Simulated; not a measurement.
# O6Ti2La2, r2SCAN: a self-consistent calculation at fixed positions

Program: an electronic-structure code (development build), plane waves with its own PAW datasets. The cell is strained, with displaced atoms. It was generated, and needn't be a real material.

## Input

Lengths are in Å, energies in eV and positions fractional. Keys for the starting density, mixing and convergence are left out.

```yaml
crystal:
  lattice:
    - [7.872581, 0.004434, 0.004763]
    - [0.002217, 3.931217, -0.004204]
    - [0.002381, -0.004204, 3.943238]
  atoms:
    - { symbol: O, position: [0.258572, 0.505331, 0.993919] }
    - { symbol: O, position: [0.748272, 0.472753, 0.010648] }
    - { symbol: O, position: [0.985067, 0.483193, 0.483415] }
    - { symbol: O, position: [0.508589, 0.495811, 0.458857] }
    - { symbol: O, position: [0.253305, 0.005265, 0.516039] }
    - { symbol: O, position: [0.748546, 0.975875, 0.517151] }
    - { symbol: Ti, position: [0.247272, 0.518304, 0.528188] }
    - { symbol: Ti, position: [0.744099, 0.493104, 0.517603] }
    - { symbol: La, position: [0.998037, 0.040576, 0.976375] }
    - { symbol: La, position: [0.520401, 0.996111, 0.021534] }
kpoints:
  mp_grid: { grid: [3, 5, 5], shift: [0.5, 0.0, 0.0] }
magnetization:
  spin_polarized: false
scf:
  occupations: { method: fermi_dirac }
  lower_state_search: "off"
hamiltonian:
  pseudopotentials: { kind: paw }
  xc: r2scan
basis:
  ecutwfc: 500
```

## Result

- Free energy: -20968.1291 eV per cell, -2096.8129 eV per atom (its zero depends on the PAW datasets)
- Energy extrapolated to zero smearing: -20968.0423 eV per cell
- Valence electrons: 82
- k-points at the start of the run: 38
- Spin: not polarised

Electrons near each atom are the smooth valence density's integral over a sphere (radii in Å: O 0.95, Ti 1.40, La 1.40). The spheres may overlap, only waves up to 11 Å⁻¹ are summed, and the values aren't ionic charges.

| Atom | Electrons |
|---|---|
| O 1 | 5.78 |
| O 2 | 5.80 |
| O 3 | 5.78 |
| O 4 | 5.80 |
| O 5 | 5.77 |
| O 6 | 5.80 |
| Ti 7 | 11.95 |
| Ti 8 | 12.42 |
| La 9 | 8.14 |
| La 10 | 8.14 |

Long-wave Fourier components of the smooth valence density, as its integral over the cell times exp(-iG·r), in electrons:

| h k l | d, Å | Re | Im |
|---|---|---|---|
| 1 0 0 | 7.873 | -0.72 | 2.15 |
| 0 0 1 | 3.943 | -15.8 | 1.65 |
| 2 0 0 | 3.936 | -16.3 | -1.32 |
| 0 1 0 | 3.931 | -16.1 | -1.51 |
| 1 0 1 | 3.527 | 1.11 | 2.11 |
| 1 0 -1 | 3.524 | -1.34 | -2.28 |
| 1 1 0 | 3.519 | 1.70 | -1.87 |
| 1 -1 0 | 3.515 | -1.18 | 1.73 |
| 2 0 1 | 2.788 | 11.8 | -4.39 |
| 0 1 -1 | 2.787 | 11.8 | -2.47 |
| 2 0 -1 | 2.784 | 12.0 | 4.09 |
| 2 1 0 | 2.783 | 11.9 | -2.46 |
| 0 1 1 | 2.781 | 11.5 | -1.17 |
| 2 -1 0 | 2.780 | 11.7 | 1.10 |

This state isn't known to be the ground state.
